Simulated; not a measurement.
# Hg6Sc2, PBE: a self-consistent calculation at fixed positions

Program: an electronic-structure code (development build), plane waves with its own PAW datasets. The cell is strained, with displaced atoms. It was generated, and needn't be a real material.

## Input

Lengths are in Å, energies in eV and positions fractional. Keys for the starting density, mixing and convergence are left out.

```yaml
crystal:
  lattice:
    - [6.428431, 0.080443, 0.016011]
    - [-3.14455, 5.57696, -0.015794]
    - [0.011971, -0.006724, 4.874157]
  atoms:
    - { symbol: Hg, position: [0.810428, 0.584271, 0.210668] }
    - { symbol: Hg, position: [0.164112, 0.844327, 0.674769] }
    - { symbol: Hg, position: [0.364024, 0.174169, 0.23923] }
    - { symbol: Hg, position: [0.122221, 0.332219, 0.73917] }
    - { symbol: Hg, position: [0.841205, 0.163041, 0.282482] }
    - { symbol: Hg, position: [0.665378, 0.84539, 0.746731] }
    - { symbol: Sc, position: [0.301995, 0.655571, 0.232028] }
    - { symbol: Sc, position: [0.664005, 0.336611, 0.837934] }
kpoints:
  mp_grid: { grid: [3, 3, 4], shift: [0.0, 0.5, 0.0] }
magnetization:
  spin_polarized: false
scf:
  occupations: { method: fermi_dirac }
  lower_state_search: "off"
hamiltonian:
  pseudopotentials: { kind: paw }
  xc: pbe
basis:
  ecutwfc: 420
```

## Result

- Free energy: -87152.0744 eV per cell, -10894.0093 eV per atom (its zero depends on the PAW datasets)
- Energy extrapolated to zero smearing: -87151.9948 eV per cell
- Valence electrons: 142
- k-points at the start of the run: 19
- Spin: not polarised

Electrons near each atom are the smooth valence density's integral over a sphere (radii in Å: Hg 1.40, Sc 1.40). The spheres may overlap, only waves up to 11 Å⁻¹ are summed, and the values aren't ionic charges.

| Atom | Electrons |
|---|---|
| Hg 1 | 18.84 |
| Hg 2 | 18.63 |
| Hg 3 | 18.71 |
| Hg 4 | 18.66 |
| Hg 5 | 18.70 |
| Hg 6 | 18.60 |
| Sc 7 | 9.40 |
| Sc 8 | 9.82 |

Long-wave Fourier components of the smooth valence density, as its integral over the cell times exp(-iG·r), in electrons:

| h k l | d, Å | Re | Im |
|---|---|---|---|
| 1 0 0 | 5.639 | 9.40 | 4.79 |
| 0 1 0 | 5.616 | 3.10 | -8.05 |
| 1 -1 0 | 5.519 | -3.95 | -1.68 |
| 0 0 1 | 4.874 | -1.59 | -2.17 |
| 1 0 1 | 3.693 | 3.28 | 14.1 |
| 0 1 -1 | 3.686 | 6.62 | -11.3 |
| 1 0 -1 | 3.682 | -17.5 | 3.40 |
| 0 1 1 | 3.676 | -26.6 | 3.03 |
| 1 -1 1 | 3.664 | -16.3 | -0.60 |
| 1 -1 -1 | 3.643 | 20.9 | -9.62 |
| 1 1 0 | 3.271 | -9.79 | -7.20 |
| 2 -1 0 | 3.213 | -14.9 | 9.84 |
| 1 -2 0 | 3.200 | -7.80 | 7.55 |
| 2 0 0 | 2.820 | -33.4 | -3.66 |

This state isn't known to be the ground state.
